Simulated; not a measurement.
# Zn2Rh2N4H8In, PBE: a self-consistent calculation at fixed positions

Program: an electronic-structure code (development build), plane waves with its own PAW datasets. The cell is a crystal's, with a point defect. It was generated, and needn't be a real material.

## Input

Lengths are in Å, energies in eV and positions fractional. Keys for the starting density, mixing and convergence are left out.

```yaml
crystal:
  lattice:
    - [4.053333, 0.020798, -0.00166]
    - [0.034017, 6.582703, 0.022162]
    - [-1.090897, 0.01757, 6.925676]
  atoms:
    - { symbol: Zn, position: [0.766303, 0.955229, 0.552767] }
    - { symbol: Zn, position: [0.23386, 0.458358, 0.45081] }
    - { symbol: Rh, position: [0.780271, 0.330334, 0.625831] }
    - { symbol: Rh, position: [0.218665, 0.830126, 0.376618] }
    - { symbol: "N", position: [0.830465, 0.83309, 0.81351] }
    - { symbol: "N", position: [0.177707, 0.339747, 0.181584] }
    - { symbol: H, position: [0.811587, 0.689907, 0.804255] }
    - { symbol: H, position: [0.188374, 0.189881, 0.195797] }
    - { symbol: H, position: [0.059863, 0.865793, 0.879904] }
    - { symbol: H, position: [0.94437, 0.364152, 0.117128] }
    - { symbol: "N", position: [0.609546, 0.903651, 0.93224] }
    - { symbol: "N", position: [0.385188, 0.407179, 0.067215] }
    - { symbol: H, position: [0.598519, 0.041548, 0.92316] }
    - { symbol: H, position: [0.398634, 0.540791, 0.080857] }
    - { symbol: H, position: [0.750979, 0.878784, 0.058959] }
    - { symbol: H, position: [0.251474, 0.380551, 0.937289] }
    - { symbol: In, position: [0.72825, 0.152044, 0.189468] }
kpoints:
  mp_grid: { grid: [5, 3, 3], shift: [0.5, 0.0, 0.5] }
magnetization:
  spin_polarized: false
scf:
  occupations: { method: fermi_dirac }
  lower_state_search: "off"
hamiltonian:
  pseudopotentials: { kind: paw }
  xc: pbe
basis:
  ecutwfc: 420
```

## Result

- Free energy: -26693.7835 eV per cell, -1570.2226 eV per atom (its zero depends on the PAW datasets)
- Energy extrapolated to zero smearing: -26693.7051 eV per cell
- Valence electrons: 99
- k-points at the start of the run: 23
- Spin: not polarised

Electrons near each atom are the smooth valence density's integral over a sphere (radii in Å: Zn 1.40, Rh 1.40, N 1.02, H 0.66, In 1.40). The spheres may overlap, only waves up to 11 Å⁻¹ are summed, and the values aren't ionic charges.

| Atom | Electrons |
|---|---|
| Zn 1 | 11.56 |
| Zn 2 | 11.50 |
| Rh 3 | 16.09 |
| Rh 4 | 16.11 |
| N 5 | 5.73 |
| N 6 | 5.93 |
| H 7 | 1.11 |
| H 8 | 1.08 |
| H 9 | 1.01 |
| H 10 | 1.08 |
| N 11 | 5.75 |
| N 12 | 5.92 |
| H 13 | 1.23 |
| H 14 | 1.25 |
| H 15 | 1.06 |
| H 16 | 1.00 |
| In 17 | 11.76 |

Long-wave Fourier components of the smooth valence density, as its integral over the cell times exp(-iG·r), in electrons:

| h k l | d, Å | Re | Im |
|---|---|---|---|
| 0 0 1 | 6.925 | -21.9 | -10.1 |
| 0 1 0 | 6.582 | 6.34 | -8.75 |
| 0 1 1 | 4.787 | 0.05 | -4.85 |
| 0 1 -1 | 4.755 | 4.25 | -1.74 |
| 1 0 0 | 4.003 | 3.98 | 8.95 |
| 1 0 -1 | 3.727 | 14.4 | 1.96 |
| 0 0 2 | 3.463 | 9.30 | -6.24 |
| 1 1 0 | 3.438 | 12.2 | 20.1 |
| 1 -1 0 | 3.404 | -13.4 | 17.8 |
| 0 2 0 | 3.291 | -0.42 | 35.1 |
| 1 0 1 | 3.253 | -31.0 | 4.01 |
| 1 1 -1 | 3.253 | -17.8 | 6.30 |
| 1 -1 -1 | 3.234 | 8.48 | -6.18 |
| 0 1 2 | 3.073 | -32.1 | 10.0 |

This state isn't known to be the ground state.
